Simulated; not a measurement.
# Na2Fe2Al6, r2SCAN: a self-consistent calculation at fixed positions

Program: an electronic-structure code (development build), plane waves with its own PAW datasets. The cell is a known structure type with other elements put in, at an estimated volume. It was generated, and needn't be a real material.

## Input

Lengths are in Å, energies in eV and positions fractional. Keys for the starting density, mixing and convergence are left out.

```yaml
crystal:
  lattice:
    - [3.301032, 0.0, 0.0]
    - [1.650516, -5.369987, 0.0]
    - [0.0, 0.0, -7.846914]
  atoms:
    - { symbol: Na, position: [0.7457, 0.5086, 0.75] }
    - { symbol: Na, position: [0.2543, 0.4914, 0.25] }
    - { symbol: Fe, position: [0.0, 0.0, 0.0] }
    - { symbol: Fe, position: [0.0, 0.0, 0.5] }
    - { symbol: Al, position: [0.0842, 0.8316, 0.75] }
    - { symbol: Al, position: [0.9158, 0.1684, 0.25] }
    - { symbol: Al, position: [0.6278, 0.7444, 0.0563] }
    - { symbol: Al, position: [0.3722, 0.2556, 0.5563] }
    - { symbol: Al, position: [0.3722, 0.2556, 0.9437] }
    - { symbol: Al, position: [0.6278, 0.7444, 0.4437] }
kpoints:
  mp_grid: { grid: [6, 4, 3], shift: [0.0, 0.5, 0.0] }
magnetization:
  spin_polarized: false
scf:
  occupations: { method: gaussian, width: 0.0227 }
  lower_state_search: "off"
hamiltonian:
  pseudopotentials: { kind: paw }
  xc: r2scan
basis:
  ecutwfc: 500
```

## Result

- Free energy: -15180.9835 eV per cell, -1518.0984 eV per atom (its zero depends on the PAW datasets)
- Energy extrapolated to zero smearing: -15180.9827 eV per cell
- Valence electrons: 68
- k-points at the start of the run: 24
- Spin: not polarised

Electrons near each atom are the smooth valence density's integral over a sphere (radii in Å: Na 1.40, Fe 1.40, Al 1.40). The spheres may overlap, only waves up to 11 Å⁻¹ are summed, and the values aren't ionic charges.

| Atom | Electrons |
|---|---|
| Na 1 | 8.94 |
| Na 2 | 8.94 |
| Fe 3 | 16.73 |
| Fe 4 | 16.73 |
| Al 5 | 2.60 |
| Al 6 | 2.60 |
| Al 7 | 2.49 |
| Al 8 | 2.49 |
| Al 9 | 2.49 |
| Al 10 | 2.49 |

Long-wave Fourier components of the smooth valence density, as its integral over the cell times exp(-iG·r), in electrons:

| h k l | d, Å | Re | Im |
|---|---|---|---|
| 0 1 0 | 5.370 | 14.6 | 0.00 |
| 0 1 1 | 4.432 | -1.22 | 0.00 |
| 0 1 -1 | 4.432 | 1.22 | 0.00 |
| 0 0 2 | 3.924 | 12.9 | 0.00 |
| 0 1 2 | 3.168 | 36.9 | 0.00 |
| 0 1 -2 | 3.168 | 36.9 | 0.00 |
| 1 0 0 | 3.155 | 23.0 | 0.00 |
| 1 1 0 | 3.155 | 23.0 | 0.00 |
| 1 0 1 | 2.928 | -12.1 | 0.00 |
| 1 0 -1 | 2.928 | 12.1 | 0.00 |
| 1 1 1 | 2.928 | 12.1 | 0.00 |
| 1 1 -1 | 2.928 | -12.1 | 0.00 |
| 0 2 0 | 2.685 | 32.8 | 0.00 |
| 0 2 1 | 2.540 | 0.90 | 0.00 |

This state isn't known to be the ground state.
